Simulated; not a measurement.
# Te3AuSb2Ag2, PBE: a self-consistent calculation at fixed positions

Program: an electronic-structure code (development build), plane waves with its own PAW datasets. The cell is a crystal's, with a point defect. It was generated, and needn't be a real material.

## Input

Lengths are in Å, energies in eV and positions fractional. Keys for the starting density, mixing and convergence are left out.

```yaml
crystal:
  lattice:
    - [8.63807, -0.029367, -0.025008]
    - [-0.014683, 4.277231, -0.026045]
    - [-0.017683, -0.036834, 6.068852]
  atoms:
    - { symbol: Te, position: [0.006316, 0.973232, 0.994693] }
    - { symbol: Te, position: [0.502054, 0.899364, 0.900702] }
    - { symbol: Au, position: [0.251025, 0.447816, 0.554643] }
    - { symbol: Te, position: [0.765349, 0.416428, 0.501129] }
    - { symbol: Sb, position: [0.987636, 0.030746, 0.571101] }
    - { symbol: Sb, position: [0.512349, 0.988868, 0.519613] }
    - { symbol: Ag, position: [0.248675, 0.497168, 0.934255] }
    - { symbol: Ag, position: [0.736267, 0.505792, 0.89386] }
kpoints:
  mp_grid: { grid: [2, 4, 3], shift: [0.0, 0.5, 0.5] }
magnetization:
  spin_polarized: false
scf:
  occupations: { method: fermi_dirac }
  lower_state_search: "off"
hamiltonian:
  pseudopotentials: { kind: paw }
  xc: pbe
basis:
  ecutwfc: 420
```

## Result

- Free energy: -62234.8397 eV per cell, -7779.3550 eV per atom (its zero depends on the PAW datasets)
- Energy extrapolated to zero smearing: -62234.7912 eV per cell
- Valence electrons: 135
- k-points at the start of the run: 12
- Spin: not polarised

Electrons near each atom are the smooth valence density's integral over a sphere (radii in Å: Te 1.40, Au 1.40, Sb 1.40, Ag 1.40). The spheres may overlap, only waves up to 11 Å⁻¹ are summed, and the values aren't ionic charges.

| Atom | Electrons |
|---|---|
| Te 1 | 14.14 |
| Te 2 | 14.37 |
| Au 3 | 17.90 |
| Te 4 | 14.34 |
| Sb 5 | 13.19 |
| Sb 6 | 13.27 |
| Ag 7 | 18.19 |
| Ag 8 | 18.19 |

Long-wave Fourier components of the smooth valence density, as its integral over the cell times exp(-iG·r), in electrons:

| h k l | d, Å | Re | Im |
|---|---|---|---|
| 1 0 0 | 8.638 | -0.08 | -1.46 |
| 0 0 1 | 6.068 | 0.07 | 38.6 |
| 1 0 -1 | 4.979 | 0.24 | 2.06 |
| 1 0 1 | 4.952 | 2.55 | -6.37 |
| 2 0 0 | 4.319 | -11.0 | -1.67 |
| 0 1 0 | 4.277 | -11.5 | -2.74 |
| 1 -1 0 | 3.843 | 1.71 | 13.0 |
| 1 1 0 | 3.822 | 2.47 | -3.15 |
| 2 0 -1 | 3.529 | -1.30 | 1.47 |
| 0 1 -1 | 3.516 | -2.21 | 25.2 |
| 2 0 1 | 3.509 | 1.19 | -11.9 |
| 0 1 1 | 3.476 | -5.68 | 9.51 |
| 1 -1 1 | 3.259 | 1.88 | -1.09 |
| 1 1 -1 | 3.254 | 1.27 | -0.26 |

This state isn't known to be the ground state.
